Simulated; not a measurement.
# F6Cs2Ni, PBE: a self-consistent calculation at fixed positions

Program: an electronic-structure code (development build), plane waves with its own PAW datasets. The cell is a known structure type with other elements put in, then strained and with its atoms displaced. It was generated, and needn't be a real material.

## Input

Lengths are in Å, energies in eV and positions fractional. Keys for the starting density, mixing and convergence are left out.

```yaml
crystal:
  lattice:
    - [0.038967, 4.376474, 4.335587]
    - [4.36949, 0.000134, 4.37442]
    - [4.219389, 4.265207, 0.150234]
  atoms:
    - { symbol: F, position: [0.810592, 0.19736, 0.182768] }
    - { symbol: F, position: [0.198853, 0.808243, 0.194236] }
    - { symbol: F, position: [0.19346, 0.8321, 0.80185] }
    - { symbol: F, position: [0.803068, 0.199897, 0.800865] }
    - { symbol: F, position: [0.184247, 0.18732, 0.815303] }
    - { symbol: F, position: [0.799017, 0.805997, 0.202837] }
    - { symbol: Cs, position: [0.254608, 0.259248, 0.24552] }
    - { symbol: Cs, position: [0.749379, 0.75749, 0.735582] }
    - { symbol: Ni, position: [0.994807, 0.009108, 0.989754] }
kpoints:
  mp_grid: { grid: [4, 4, 4], shift: [0.5, 0.0, 0.0] }
magnetization:
  spin_polarized: true
scf:
  occupations: { method: fermi_dirac }
hamiltonian:
  pseudopotentials: { kind: paw }
  xc: pbe
basis:
  ecutwfc: 420
```

## Result

- Free energy: -22031.8840 eV per cell, -2447.9871 eV per atom (its zero depends on the PAW datasets)
- Energy extrapolated to zero smearing: -22031.8840 eV per cell
- Valence electrons: 78
- k-points at the start of the run: 32
- Spin: collinear, with every site's spin moment under 0.01 μB

Electrons near each atom are the smooth valence density's integral over a sphere (radii in Å: F 0.96, Cs 1.40, Ni 1.38). The spheres may overlap, only waves up to 11 Å⁻¹ are summed, and the values aren't ionic charges.

| Atom | Electrons |
|---|---|
| F 1 | 6.84 |
| F 2 | 6.73 |
| F 3 | 6.91 |
| F 4 | 6.80 |
| F 5 | 6.88 |
| F 6 | 6.77 |
| Cs 7 | 6.73 |
| Cs 8 | 6.73 |
| Ni 9 | 23.05 |

Long-wave Fourier components of the smooth valence density, as the integral over the cell of the density times exp(-iG·r), in electrons:

| h k l | d, Å | Re | Im |
|---|---|---|---|
| 1 1 1 | 5.027 | 30.6 | 0.31 |
| 0 1 0 | 5.027 | 30.0 | -1.35 |
| 1 0 0 | 4.965 | 28.8 | 0.69 |
| 0 0 1 | 4.797 | 28.5 | 0.94 |
| 1 0 1 | 4.319 | 20.0 | 1.29 |
| 1 1 0 | 4.276 | 20.6 | -2.10 |
| 0 1 1 | 4.271 | 21.2 | -0.15 |
| 1 2 1 | 3.091 | 15.5 | -0.28 |
| 2 1 1 | 3.080 | 13.7 | -0.28 |
| 1 -1 0 | 3.078 | 14.2 | 1.01 |
| 0 1 -1 | 2.998 | 13.2 | -4.09 |
| 1 1 2 | 2.997 | 13.7 | 1.33 |
| 1 0 -1 | 2.956 | 13.6 | -1.47 |
| 2 0 1 | 2.627 | 11.3 | 1.85 |

This state isn't known to be the ground state.
